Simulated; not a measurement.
# CS, r2SCAN: a self-consistent calculation at fixed positions

Program: an electronic-structure code (development build), plane waves with its own PAW datasets. The system is an isolated atom, molecule or cluster in a periodic box.

## Input

Lengths are in Å, energies in eV and positions fractional. Keys for the starting density, mixing and convergence are left out.

```yaml
crystal:
  lattice:
    - [11.934026, 0.0, 0.0]
    - [0.0, 11.872031, 0.0]
    - [0.0, 0.0, 11.707104]
  atoms:
    - { symbol: C, position: [0.416352385, 0.581829425, 0.560696753], spin: 2.0 }
    - { symbol: S, position: [0.583647615, 0.418170575, 0.439303247], spin: 0.0 }
kpoints:
  mp_grid: { grid: [1, 1, 1], shift: [0.0, 0.0, 0.0] }
magnetization:
  spin_polarized: true
scf:
  occupations: { method: fermi_dirac }
hamiltonian:
  pseudopotentials: { kind: paw }
  xc: r2scan
basis:
  ecutwfc: 500
```

## Result

- Free energy: -1147.3532 eV per cell, -573.6766 eV per atom (its zero depends on the PAW datasets)
- Energy extrapolated to zero smearing: -1147.3359 eV per cell
- Valence electrons: 10
- k-points at the start of the run: 1
- Spin: collinear
- Total spin moment of the cell: about 0.0 μB

Electrons near each atom are the smooth valence density's integral over a sphere (radii in Å: C 1.06, S 1.32). The spheres may overlap, only waves up to 11 Å⁻¹ are summed, and the values aren't ionic charges. The spin moments are the program's own, from other spheres that don't overlap.

| Atom | Electrons | Spin moment, μB |
|---|---|---|
| C 1 | 2.89 | 1.68 |
| S 2 | 4.69 | -1.63 |

Long-wave Fourier components of the smooth valence density, as its integral over the cell times exp(-iG·r), in electrons:

| h k l | d, Å | Re | Im |
|---|---|---|---|
| 1 0 0 | 11.934 | -8.22 | 0.88 |
| 0 1 0 | 11.872 | -8.27 | -0.86 |
| 0 0 1 | 11.707 | -8.80 | -0.66 |
| 1 1 0 | 8.417 | 9.01 | -0.02 |
| 1 -1 0 | 8.417 | 4.58 | -1.33 |
| 1 0 1 | 8.357 | 8.91 | -0.24 |
| 1 0 -1 | 8.357 | 5.56 | -1.24 |
| 0 1 1 | 8.336 | 5.64 | 1.23 |
| 0 1 -1 | 8.336 | 8.92 | 0.22 |
| 1 1 1 | 6.834 | -7.97 | -0.56 |
| 1 1 -1 | 6.834 | -7.90 | 0.59 |
| 1 -1 1 | 6.834 | -6.77 | 0.92 |
| 1 -1 -1 | 6.834 | -1.32 | 1.31 |
| 2 0 0 | 5.967 | 4.06 | -1.16 |

This state isn't known to be the ground state.
